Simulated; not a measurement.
# S8Ba4Cd4, r2SCAN: a self-consistent calculation at fixed positions

Program: an electronic-structure code (development build), plane waves with its own PAW datasets. The cell is a slab in vacuum. It was generated, and needn't be a real material.

## Input

Lengths are in Å, energies in eV and positions fractional. Keys for the starting density, mixing and convergence are left out.

```yaml
crystal:
  lattice:
    - [13.242593, 0.0, 0.0]
    - [0.029725, -4.30757, 0.0]
    - [0.0, 0.0, 22.82241712]
  atoms:
    - { symbol: S, position: [0.24645, 0.235807, 0.47224282] }
    - { symbol: S, position: [0.757539, 0.760845, 0.37244083] }
    - { symbol: S, position: [0.22595, 0.295973, 0.62755917] }
    - { symbol: S, position: [0.745733, 0.785921, 0.52985501] }
    - { symbol: Ba, position: [0.363385, 0.767635, 0.38348631] }
    - { symbol: Ba, position: [0.84477, 0.256383, 0.45783831] }
    - { symbol: Ba, position: [0.13348, 0.783145, 0.54690278] }
    - { symbol: Ba, position: [0.633365, 0.296191, 0.62036195] }
    - { symbol: S, position: [0.038261, 0.762751, 0.41853427] }
    - { symbol: S, position: [0.514095, 0.264123, 0.43112543] }
    - { symbol: S, position: [0.460011, 0.797564, 0.57763846] }
    - { symbol: S, position: [0.960083, 0.304073, 0.58942824] }
    - { symbol: Cd, position: [0.105818, 0.214662, 0.38243991] }
    - { symbol: Cd, position: [0.617546, 0.759433, 0.45810851] }
    - { symbol: Cd, position: [0.375801, 0.268245, 0.54213149] }
    - { symbol: Cd, position: [0.876808, 0.810606, 0.6206162] }
kpoints:
  mp_grid: { grid: [2, 4, 1], shift: [0.0, 0.5, 0.0] }
magnetization:
  spin_polarized: false
scf:
  occupations: { method: gaussian, width: 0.2721 }
  lower_state_search: "off"
hamiltonian:
  pseudopotentials: { kind: paw }
  xc: r2scan
efield:
  axis: 3
  dipole_correction: true
  amplitude: -0.037
basis:
  ecutwfc: 500
```

## Result

- Free energy: -64192.6940 eV per cell, -4012.0434 eV per atom (its zero depends on the PAW datasets)
- Energy extrapolated to zero smearing: -64192.5122 eV per cell
- Valence electrons: 168
- k-points at the start of the run: 4
- Spin: not polarised

Electrons near each atom are the smooth valence density's integral over a sphere (radii in Å: S 1.32, Ba 1.40, Cd 1.40). The spheres may overlap, only waves up to 11 Å⁻¹ are summed, and the values aren't ionic charges.

| Atom | Electrons |
|---|---|
| S 1 | 5.41 |
| S 2 | 5.14 |
| S 3 | 5.12 |
| S 4 | 5.44 |
| Ba 5 | 7.31 |
| Ba 6 | 7.38 |
| Ba 7 | 7.38 |
| Ba 8 | 7.29 |
| S 9 | 5.36 |
| S 10 | 5.30 |
| S 11 | 5.30 |
| S 12 | 5.30 |
| Cd 13 | 18.74 |
| Cd 14 | 18.74 |
| Cd 15 | 18.79 |
| Cd 16 | 18.68 |

Long-wave Fourier components of the smooth valence density, as its integral over the cell times exp(-iG·r), in electrons:

| h k l | d, Å | Re | Im |
|---|---|---|---|
| 0 0 1 | 22.822 | -141 | 1.42 |
| 1 0 0 | 13.242 | 1.34 | 0.87 |
| 1 0 1 | 11.454 | -5.75 | -0.22 |
| 1 0 -1 | 11.454 | 13.0 | -0.30 |
| 0 0 2 | 11.411 | 76.0 | -1.41 |
| 1 0 2 | 8.644 | -4.81 | -1.00 |
| 1 0 -2 | 8.644 | -25.9 | -0.97 |
| 0 0 3 | 7.607 | -6.64 | -0.20 |
| 2 0 0 | 6.621 | -0.97 | 0.18 |
| 1 0 3 | 6.596 | 25.9 | 1.66 |
| 1 0 -3 | 6.596 | 26.7 | 1.68 |
| 2 0 1 | 6.359 | -22.0 | -2.14 |
| 2 0 -1 | 6.359 | 22.9 | 2.02 |
| 2 0 2 | 5.727 | 36.0 | 2.94 |

This state isn't known to be the ground state.
